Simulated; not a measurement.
# Pt4In8, PBE: a self-consistent calculation at fixed positions

Program: an electronic-structure code (development build), plane waves with its own PAW datasets. The cell is strained, with displaced atoms. It was generated, and needn't be a real material.

## Input

Lengths are in Å, energies in eV and positions fractional. Keys for the starting density, mixing and convergence are left out.

```yaml
crystal:
  lattice:
    - [-3.142347, 6.454258, 3.096704]
    - [3.213557, -3.223005, 6.256369]
    - [3.076554, 3.172586, 0.043292]
  atoms:
    - { symbol: Pt, position: [0.98356, 0.026512, 0.019056] }
    - { symbol: Pt, position: [0.033428, 0.494673, 0.465805] }
    - { symbol: Pt, position: [0.530715, 0.782555, 0.773473] }
    - { symbol: Pt, position: [0.527896, 0.234078, 0.234556] }
    - { symbol: In, position: [0.122426, 0.188044, 0.45541] }
    - { symbol: In, position: [0.129918, 0.695078, 0.838843] }
    - { symbol: In, position: [0.594127, 0.926296, 0.208737] }
    - { symbol: In, position: [0.643643, 0.439046, 0.659768] }
    - { symbol: In, position: [0.36961, 0.575177, 0.327631] }
    - { symbol: In, position: [0.341639, 0.043739, 0.795493] }
    - { symbol: In, position: [0.882093, 0.298478, 0.121625] }
    - { symbol: In, position: [0.8976, 0.838518, 0.554244] }
kpoints:
  mp_grid: { grid: [3, 3, 4], shift: [0.5, 0.0, 0.5] }
magnetization:
  spin_polarized: false
scf:
  occupations: { method: fermi_dirac }
  lower_state_search: "off"
hamiltonian:
  pseudopotentials: { kind: paw }
  xc: pbe
basis:
  ecutwfc: 420
```

## Result

- Free energy: -94876.0918 eV per cell, -7906.3410 eV per atom (its zero depends on the PAW datasets)
- Energy extrapolated to zero smearing: -94876.0176 eV per cell
- Valence electrons: 176
- k-points at the start of the run: 18
- Spin: not polarised

Electrons near each atom are the smooth valence density's integral over a sphere (radii in Å: Pt 1.40, In 1.40). The spheres may overlap, only waves up to 11 Å⁻¹ are summed, and the values aren't ionic charges.

| Atom | Electrons |
|---|---|
| Pt 1 | 17.39 |
| Pt 2 | 17.33 |
| Pt 3 | 17.29 |
| Pt 4 | 17.15 |
| In 5 | 11.72 |
| In 6 | 11.68 |
| In 7 | 11.92 |
| In 8 | 11.50 |
| In 9 | 11.68 |
| In 10 | 11.64 |
| In 11 | 11.87 |
| In 12 | 11.65 |

Long-wave Fourier components of the smooth valence density, as its integral over the cell times exp(-iG·r), in electrons:

| h k l | d, Å | Re | Im |
|---|---|---|---|
| 0 1 0 | 7.580 | 8.41 | -1.62 |
| 1 0 0 | 7.265 | 3.17 | -0.05 |
| 1 -1 0 | 5.864 | -6.39 | 9.21 |
| 1 1 0 | 4.788 | 0.50 | -3.71 |
| 1 0 1 | 4.269 | 0.89 | 5.57 |
| 0 0 1 | 4.184 | -7.05 | -3.09 |
| 1 -1 1 | 3.808 | 8.94 | 7.43 |
| 0 2 0 | 3.790 | 0.71 | 1.79 |
| 0 1 1 | 3.764 | -3.72 | 1.32 |
| 1 -2 0 | 3.676 | 49.0 | 0.41 |
| 1 1 1 | 3.637 | 41.0 | -7.95 |
| 2 0 0 | 3.633 | 47.7 | -12.0 |
| 0 1 -1 | 3.569 | 56.3 | -4.67 |
| 2 -1 0 | 3.566 | 6.97 | 7.56 |

This state isn't known to be the ground state.
